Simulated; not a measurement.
# Y4C4LaBi2O4I, a composed functional: a self-consistent calculation at fixed positions

Program: an electronic-structure code (development build), plane waves with its own PAW datasets. The cell is a stack of two films. It was generated, and needn't be a real material.

## Input

Lengths are in Å, energies in eV and positions fractional. Keys for the starting density, mixing and convergence are left out.

```yaml
crystal:
  lattice:
    - [3.936327, -0.099425, -0.0486]
    - [0.231243, -9.337596, 0.133995]
    - [-0.138489, -0.164171, 10.890962]
  atoms:
    - { symbol: "Y", position: [0.904669, 0.155899, 0.033106] }
    - { symbol: "Y", position: [0.896508, 0.761288, 0.187383] }
    - { symbol: "Y", position: [0.929632, 0.349308, 0.320813] }
    - { symbol: "Y", position: [0.911144, 0.96716, 0.468778] }
    - { symbol: C, position: [0.428072, 0.449594, 0.106443] }
    - { symbol: C, position: [0.437506, 0.054849, 0.260394] }
    - { symbol: C, position: [0.432795, 0.6557, 0.389021] }
    - { symbol: C, position: [0.41827, 0.253031, 0.543618] }
    - { symbol: La, position: [0.233513, 0.816006, 0.886354] }
    - { symbol: Bi, position: [0.764113, 0.544792, 0.707691] }
    - { symbol: Bi, position: [0.76696, 0.082177, 0.7001] }
    - { symbol: O, position: [0.743785, 0.664142, 0.880455] }
    - { symbol: O, position: [0.232517, 0.662387, 0.693502] }
    - { symbol: O, position: [0.749961, 0.978717, 0.879456] }
    - { symbol: O, position: [0.260303, 0.967405, 0.688388] }
    - { symbol: I, position: [0.264299, 0.317806, 0.875637] }
kpoints:
  mp_grid: { grid: [5, 2, 2], shift: [0.5, 0.0, 0.5] }
magnetization:
  spin_polarized: false
scf:
  occupations: { method: cold, width: 0.0567 }
  lower_state_search: "off"
hamiltonian:
  pseudopotentials: { kind: paw }
  xc: { exchange: { rpbe: 0.62, b88: 0.38 }, correlation: vwn5 }
basis:
  ecutwfc: 420
```

## Result

- Free energy: -57895.6429 eV per cell, -3618.4777 eV per atom (its zero depends on the PAW datasets)
- Energy extrapolated to zero smearing: -57895.6429 eV per cell
- Valence electrons: 142
- k-points at the start of the run: 10
- Spin: not polarised

Electrons near each atom are the smooth valence density's integral over a sphere (radii in Å: Y 1.40, C 1.06, La 1.40, Bi 1.40, O 0.95, I 1.40). The spheres may overlap, only waves up to 11 Å⁻¹ are summed, and the values aren't ionic charges.

| Atom | Electrons |
|---|---|
| Y 1 | 8.78 |
| Y 2 | 8.65 |
| Y 3 | 8.56 |
| Y 4 | 8.71 |
| C 5 | 3.10 |
| C 6 | 3.15 |
| C 7 | 3.09 |
| C 8 | 3.17 |
| La 9 | 8.25 |
| Bi 10 | 12.67 |
| Bi 11 | 12.93 |
| O 12 | 5.66 |
| O 13 | 5.62 |
| O 14 | 5.72 |
| O 15 | 5.66 |
| I 16 | 15.24 |

Long-wave Fourier components of the smooth valence density, as its integral over the cell times exp(-iG·r), in electrons:

| h k l | d, Å | Re | Im |
|---|---|---|---|
| 0 0 1 | 10.885 | 10.9 | 33.6 |
| 0 1 0 | 9.325 | 9.39 | -4.15 |
| 0 1 1 | 7.191 | -4.72 | -0.49 |
| 0 1 -1 | 6.978 | -2.75 | -5.19 |
| 0 0 2 | 5.442 | -21.2 | 11.5 |
| 0 1 2 | 4.764 | 13.2 | -12.2 |
| 0 2 0 | 4.663 | 1.57 | -5.33 |
| 0 1 -2 | 4.639 | 4.56 | -5.35 |
| 0 2 1 | 4.334 | -5.12 | 17.8 |
| 0 2 -1 | 4.240 | -29.4 | -7.36 |
| 1 0 0 | 3.932 | 13.1 | 10.7 |
| 1 0 -1 | 3.729 | -0.40 | 0.20 |
| 1 1 0 | 3.690 | 3.19 | 7.40 |
| 1 0 1 | 3.667 | 2.26 | -9.91 |

This state isn't known to be the ground state.
